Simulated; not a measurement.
# Se4In2Zn, a composed functional: a self-consistent calculation at fixed positions

Program: an electronic-structure code (development build), plane waves with its own PAW datasets. The cell is strained, with displaced atoms. It was generated, and needn't be a real material.

## Input

Lengths are in Å, energies in eV and positions fractional. Keys for the starting density, mixing and convergence are left out.

```yaml
crystal:
  lattice:
    - [0.061313, 5.894035, 0.053257]
    - [5.6188, 0.061313, -0.080313]
    - [2.920355, 2.924427, -5.868063]
  atoms:
    - { symbol: Se, position: [0.376295, 0.442579, 0.7609] }
    - { symbol: Se, position: [0.571071, 0.087251, 0.274298] }
    - { symbol: Se, position: [0.903638, 0.882284, 0.702602] }
    - { symbol: Se, position: [0.13162, 0.658317, 0.265159] }
    - { symbol: In, position: [0.716472, 0.216978, 0.531027] }
    - { symbol: Zn, position: [0.004946, 0.982533, 0.993581] }
    - { symbol: In, position: [0.469546, 0.546039, 0.006205] }
kpoints:
  mp_grid: { grid: [4, 4, 3], shift: [0.5, 0.0, 0.0] }
magnetization:
  spin_polarized: false
scf:
  occupations: { method: fermi_dirac }
  lower_state_search: "off"
hamiltonian:
  pseudopotentials: { kind: paw }
  xc: { exchange: { pbe: 0.47, rpbe: 0.53 }, correlation: pbesol }
basis:
  ecutwfc: 420
```

## Result

- Free energy: -36467.9902 eV per cell, -5209.7129 eV per atom (its zero depends on the PAW datasets)
- Energy extrapolated to zero smearing: -36467.9901 eV per cell
- Valence electrons: 102
- k-points at the start of the run: 24
- Spin: not polarised

Electrons near each atom are the smooth valence density's integral over a sphere (radii in Å: Se 1.40, In 1.40, Zn 1.40). The spheres may overlap, only waves up to 11 Å⁻¹ are summed, and the values aren't ionic charges.

| Atom | Electrons |
|---|---|
| Se 1 | 15.13 |
| Se 2 | 14.93 |
| Se 3 | 15.15 |
| Se 4 | 15.10 |
| In 5 | 11.53 |
| Zn 6 | 11.03 |
| In 7 | 11.69 |

Long-wave Fourier components of the smooth valence density, as the integral over the cell of the density times exp(-iG·r), in electrons:

| h k l | d, Å | Re | Im |
|---|---|---|---|
| 0 0 1 | 5.852 | 4.10 | 1.63 |
| 1 0 0 | 5.303 | -3.74 | 1.84 |
| 1 0 1 | 5.224 | -4.89 | -10.8 |
| 0 1 1 | 5.120 | -4.33 | 4.74 |
| 0 1 0 | 5.008 | 3.97 | 2.74 |
| 1 1 1 | 4.110 | 9.39 | 3.98 |
| 1 -1 0 | 4.022 | 7.43 | 2.94 |
| 1 1 2 | 3.376 | 21.2 | -42.5 |
| 1 -1 -1 | 3.367 | 30.6 | -39.6 |
| 1 1 0 | 3.351 | 28.6 | 46.3 |
| 1 0 -1 | 3.281 | 3.40 | -15.6 |
| 1 -1 1 | 3.265 | 17.8 | 46.1 |
| 0 1 2 | 3.248 | 5.00 | -13.8 |
| 1 0 2 | 3.225 | 9.50 | 5.30 |

This state isn't known to be the ground state.
